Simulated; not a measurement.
# GeO4, a composed functional: a self-consistent calculation at fixed positions

Program: an electronic-structure code (development build), plane waves with its own PAW datasets. The system is an isolated atom, molecule or cluster in a periodic box.

## Input

Lengths are in Å, energies in eV and positions fractional. Keys for the starting density, mixing and convergence are left out.

```yaml
crystal:
  lattice:
    - [13.331141, 0.0, 0.0]
    - [0.0, 13.215132, 0.0]
    - [0.0, 0.0, 12.990459]
  atoms:
    - { symbol: Ge, position: [0.50652015, 0.52336869, 0.483962292] }
    - { symbol: O, position: [0.598046293, 0.572165962, 0.422120129] }
    - { symbol: O, position: [0.540125162, 0.405482246, 0.52267791] }
    - { symbol: O, position: [0.480213713, 0.594517754, 0.587504838] }
    - { symbol: O, position: [0.401953707, 0.522991228, 0.412495162] }
kpoints:
  mp_grid: { grid: [1, 1, 1], shift: [0.0, 0.0, 0.0] }
magnetization:
  spin_polarized: false
scf:
  occupations: { method: fermi_dirac, width: 0.0871 }
  lower_state_search: "off"
hamiltonian:
  pseudopotentials: { kind: paw }
  xc:
    exchange: { pbe: { weight: 1.0, kappa: 0.973, mu: 0.257 } }
    correlation: { pbe: { weight: 1.0, beta: 0.038 } }
basis:
  ecutwfc: 420
```

## Result

- Free energy: -6601.5312 eV per cell, -1320.3062 eV per atom (its zero depends on the PAW datasets)
- Energy extrapolated to zero smearing: -6601.3234 eV per cell
- Valence electrons: 38
- k-points at the start of the run: 1
- Spin: not polarised

Electrons near each atom are the smooth valence density's integral over a sphere (radii in Å: Ge 1.40, O 0.95). The spheres may overlap, only waves up to 11 Å⁻¹ are summed, and the values aren't ionic charges.

| Atom | Electrons |
|---|---|
| Ge 1 | 16.32 |
| O 2 | 5.57 |
| O 3 | 5.44 |
| O 4 | 5.46 |
| O 5 | 5.47 |

Long-wave Fourier components of the smooth valence density, as its integral over the cell times exp(-iG·r), in electrons:

| h k l | d, Å | Re | Im |
|---|---|---|---|
| 1 0 0 | 13.331 | -34.7 | 1.30 |
| 0 1 0 | 13.215 | -34.3 | 5.44 |
| 0 0 1 | 12.991 | -34.6 | -3.30 |
| 1 1 0 | 9.385 | 31.5 | -5.59 |
| 1 -1 0 | 9.385 | 31.2 | 3.94 |
| 1 0 1 | 9.304 | 31.8 | 0.71 |
| 1 0 -1 | 9.304 | 31.7 | -3.65 |
| 0 1 1 | 9.264 | 31.9 | -0.82 |
| 0 1 -1 | 9.264 | 30.7 | -8.01 |
| 1 1 1 | 7.607 | -29.1 | 3.13 |
| 1 1 -1 | 7.607 | -28.7 | 6.63 |
| 1 -1 1 | 7.607 | -28.1 | -6.17 |
| 1 -1 -1 | 7.607 | -28.9 | 0.49 |
| 2 0 0 | 6.666 | 26.5 | -2.38 |

This state isn't known to be the ground state.
